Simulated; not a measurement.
# FPbCa3, PBE: a self-consistent calculation at fixed positions

Program: an electronic-structure code (development build), plane waves with its own PAW datasets. The cell is a known structure type with other elements put in, then strained and with its atoms displaced. It was generated, and needn't be a real material.

## Input

Lengths are in Å, energies in eV and positions fractional. Keys for the starting density, mixing and convergence are left out.

```yaml
crystal:
  lattice:
    - [5.102792, 0.008465, 0.036595]
    - [0.008465, 5.024477, 0.02228]
    - [0.036595, 0.02228, 5.045522]
  atoms:
    - { symbol: F, position: [0.492309, 0.499383, 0.4971] }
    - { symbol: Pb, position: [0.99397, 0.99914, 0.011187] }
    - { symbol: Ca, position: [0.984438, 0.506633, 0.489924] }
    - { symbol: Ca, position: [0.485763, 0.981947, 0.52256] }
    - { symbol: Ca, position: [0.480985, 0.514703, 0.010744] }
kpoints:
  mp_grid: { grid: [4, 4, 4], shift: [0.5, 0.5, 0.0] }
magnetization:
  spin_polarized: false
scf:
  occupations: { method: cold, width: 0.2815 }
  lower_state_search: "off"
hamiltonian:
  pseudopotentials: { kind: paw }
  xc: pbe
basis:
  ecutwfc: 420
```

## Result

- Free energy: -18168.9363 eV per cell, -3633.7873 eV per atom (its zero depends on the PAW datasets)
- Energy extrapolated to zero smearing: -18168.9091 eV per cell
- Valence electrons: 51
- k-points at the start of the run: 32
- Spin: not polarised

Electrons near each atom are the smooth valence density's integral over a sphere (radii in Å: F 0.96, Pb 1.40, Ca 1.40). The spheres may overlap, only waves up to 11 Å⁻¹ are summed, and the values aren't ionic charges.

| Atom | Electrons |
|---|---|
| F 1 | 6.70 |
| Pb 2 | 12.08 |
| Ca 3 | 8.45 |
| Ca 4 | 8.45 |
| Ca 5 | 8.45 |

Long-wave Fourier components of the smooth valence density, as its integral over the cell times exp(-iG·r), in electrons:

| h k l | d, Å | Re | Im |
|---|---|---|---|
| 1 0 0 | 5.102 | -2.86 | -0.74 |
| 0 0 1 | 5.045 | -2.90 | -0.82 |
| 0 1 0 | 5.024 | -2.93 | 1.97 |
| 1 0 1 | 3.614 | 8.38 | -1.59 |
| 1 1 0 | 3.586 | 8.42 | -0.80 |
| 0 1 1 | 3.576 | 8.33 | 0.89 |
| 1 -1 0 | 3.574 | 8.19 | 1.15 |
| 1 0 -1 | 3.562 | 8.16 | 1.16 |
| 0 1 -1 | 3.544 | 8.38 | -1.53 |
| 1 1 1 | 2.946 | 18.3 | 0.20 |
| 1 -1 1 | 2.922 | 18.0 | 0.37 |
| 1 -1 -1 | 2.911 | 17.8 | 3.16 |
| 1 1 -1 | 2.900 | 17.7 | 2.96 |
| 2 0 0 | 2.551 | 25.3 | 3.89 |

This state isn't known to be the ground state.
